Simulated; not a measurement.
# Pt3In2Sr4, a composed functional: a self-consistent calculation at fixed positions

Program: an electronic-structure code (development build), plane waves with its own PAW datasets. The cell is a crystal's, with a point defect. It was generated, and needn't be a real material.

## Input

Lengths are in Å, energies in eV and positions fractional. Keys for the starting density, mixing and convergence are left out.

```yaml
crystal:
  lattice:
    - [5.201087, 3.127618, -0.084527]
    - [5.121032, -2.990389, -0.004298]
    - [1.971668, 0.133567, -7.968709]
  atoms:
    - { symbol: Pt, position: [0.301316, 0.005017, 0.997706] }
    - { symbol: Pt, position: [0.762159, 0.018427, 0.968851] }
    - { symbol: Pt, position: [0.995361, 0.309222, 0.483672] }
    - { symbol: In, position: [0.110867, 0.876481, 0.742426] }
    - { symbol: In, position: [0.837093, 0.140028, 0.248376] }
    - { symbol: Sr, position: [0.498697, 0.228904, 0.64453] }
    - { symbol: Sr, position: [0.77546, 0.472506, 0.86347] }
    - { symbol: Sr, position: [0.516265, 0.792189, 0.345644] }
    - { symbol: Sr, position: [0.216748, 0.489799, 0.147943] }
kpoints:
  mp_grid: { grid: [4, 4, 3], shift: [0.5, 0.5, 0.5] }
magnetization:
  spin_polarized: false
scf:
  occupations: { method: gaussian, width: 0.0175 }
  lower_state_search: "off"
hamiltonian:
  pseudopotentials: { kind: paw }
  xc: { exchange: r2scan, correlation: pbesol }
basis:
  ecutwfc: 500
```

## Result

- Free energy: -63145.6506 eV per cell, -7016.1834 eV per atom (its zero depends on the PAW datasets)
- Energy extrapolated to zero smearing: -63145.6499 eV per cell
- Valence electrons: 120
- k-points at the start of the run: 24
- Spin: not polarised

Electrons near each atom are the smooth valence density's integral over a sphere (radii in Å: Pt 1.40, In 1.40, Sr 1.40). The spheres may overlap, only waves up to 11 Å⁻¹ are summed, and the values aren't ionic charges.

| Atom | Electrons |
|---|---|
| Pt 1 | 16.96 |
| Pt 2 | 17.19 |
| Pt 3 | 16.97 |
| In 4 | 11.65 |
| In 5 | 11.54 |
| Sr 6 | 8.05 |
| Sr 7 | 8.14 |
| Sr 8 | 8.04 |
| Sr 9 | 8.07 |

Long-wave Fourier components of the smooth valence density, as its integral over the cell times exp(-iG·r), in electrons:

| h k l | d, Å | Re | Im |
|---|---|---|---|
| 0 0 1 | 7.949 | 16.7 | 1.06 |
| 1 0 0 | 5.261 | 13.5 | 4.24 |
| 0 1 0 | 5.173 | 27.5 | -19.1 |
| 1 1 0 | 4.999 | 7.96 | -11.1 |
| 1 1 1 | 4.802 | -0.35 | 17.0 |
| 1 0 1 | 4.734 | -6.18 | 1.51 |
| 0 1 1 | 4.562 | 18.9 | 14.2 |
| 0 1 -1 | 4.140 | 27.5 | 6.13 |
| 1 0 -1 | 4.107 | -11.5 | -0.55 |
| 0 0 2 | 3.975 | 14.2 | 7.18 |
| 1 1 -1 | 3.825 | 5.97 | 8.32 |
| 1 1 2 | 3.573 | -3.39 | -14.8 |
| 1 0 2 | 3.435 | -14.7 | 0.78 |
| 0 1 2 | 3.327 | 3.28 | -8.34 |

This state isn't known to be the ground state.
